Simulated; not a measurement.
# As4Ag2Pr2, a composed functional: a self-consistent calculation at fixed positions

Program: an electronic-structure code (development build), plane waves with its own PAW datasets. The cell is a known structure type with other elements put in, at an estimated volume. It was generated, and needn't be a real material.

## Input

Lengths are in Å, energies in eV and positions fractional. Keys for the starting density, mixing and convergence are left out.

```yaml
crystal:
  lattice:
    - [4.029638, 0.0, 0.0]
    - [0.0, 4.06931, 0.0]
    - [0.0, 0.0, 10.547103]
  atoms:
    - { symbol: As, position: [0.25, 0.25, 0.1793] }
    - { symbol: As, position: [0.75, 0.75, 0.8207] }
    - { symbol: Ag, position: [0.25, 0.75, 0.0001] }
    - { symbol: Ag, position: [0.75, 0.25, 0.9999] }
    - { symbol: Pr, position: [0.25, 0.25, 0.7301] }
    - { symbol: Pr, position: [0.75, 0.75, 0.2699] }
    - { symbol: As, position: [0.25, 0.75, 0.4955] }
    - { symbol: As, position: [0.75, 0.25, 0.5045] }
kpoints:
  mp_grid: { grid: [5, 5, 2], shift: [0.5, 0.5, 0.5] }
magnetization:
  spin_polarized: false
scf:
  occupations: { method: methfessel_paxton, width: 0.0158 }
  lower_state_search: "off"
hamiltonian:
  pseudopotentials: { kind: paw }
  xc: { exchange: { rpw86: 0.26, rpbe: 0.74 }, correlation: lyp }
basis:
  ecutwfc: 420
```

## Result

- Free energy: -48591.7293 eV per cell, -6073.9662 eV per atom (its zero depends on the PAW datasets)
- Energy extrapolated to zero smearing: -48591.7295 eV per cell
- Valence electrons: 124
- k-points at the start of the run: 9
- Spin: not polarised

Electrons near each atom are the smooth valence density's integral over a sphere (radii in Å: As 1.40, Ag 1.40, Pr 1.40). The spheres may overlap, only waves up to 11 Å⁻¹ are summed, and the values aren't ionic charges.

| Atom | Electrons |
|---|---|
| As 1 | 14.19 |
| As 2 | 14.19 |
| Ag 3 | 18.16 |
| Ag 4 | 18.16 |
| Pr 5 | 10.43 |
| Pr 6 | 10.43 |
| As 7 | 13.96 |
| As 8 | 13.96 |

Long-wave Fourier components of the smooth valence density, as the integral over the cell of the density times exp(-iG·r), in electrons:

| h k l | d, Å | Re | Im |
|---|---|---|---|
| 0 0 1 | 10.547 | 17.1 | 0.00 |
| 0 0 2 | 5.274 | 23.9 | 0.00 |
| 0 1 1 | 3.796 | -5.53 | 0.00 |
| 0 1 -1 | 3.796 | 5.53 | 0.00 |
| 1 0 1 | 3.764 | -6.92 | 0.00 |
| 1 0 -1 | 3.764 | 6.92 | 0.00 |
| 0 0 3 | 3.516 | -10.6 | 0.00 |
| 0 1 2 | 3.222 | -20.6 | 0.00 |
| 0 1 -2 | 3.222 | 20.6 | 0.00 |
| 1 0 2 | 3.202 | -18.2 | 0.00 |
| 1 0 -2 | 3.202 | 18.2 | 0.00 |
| 1 1 0 | 2.863 | 14.1 | 0.00 |
| 1 -1 0 | 2.863 | -14.1 | 0.00 |
| 1 1 1 | 2.763 | -2.25 | 0.00 |

This state isn't known to be the ground state. Spin polarisation was switched off, and a magnetic state may lie much lower.
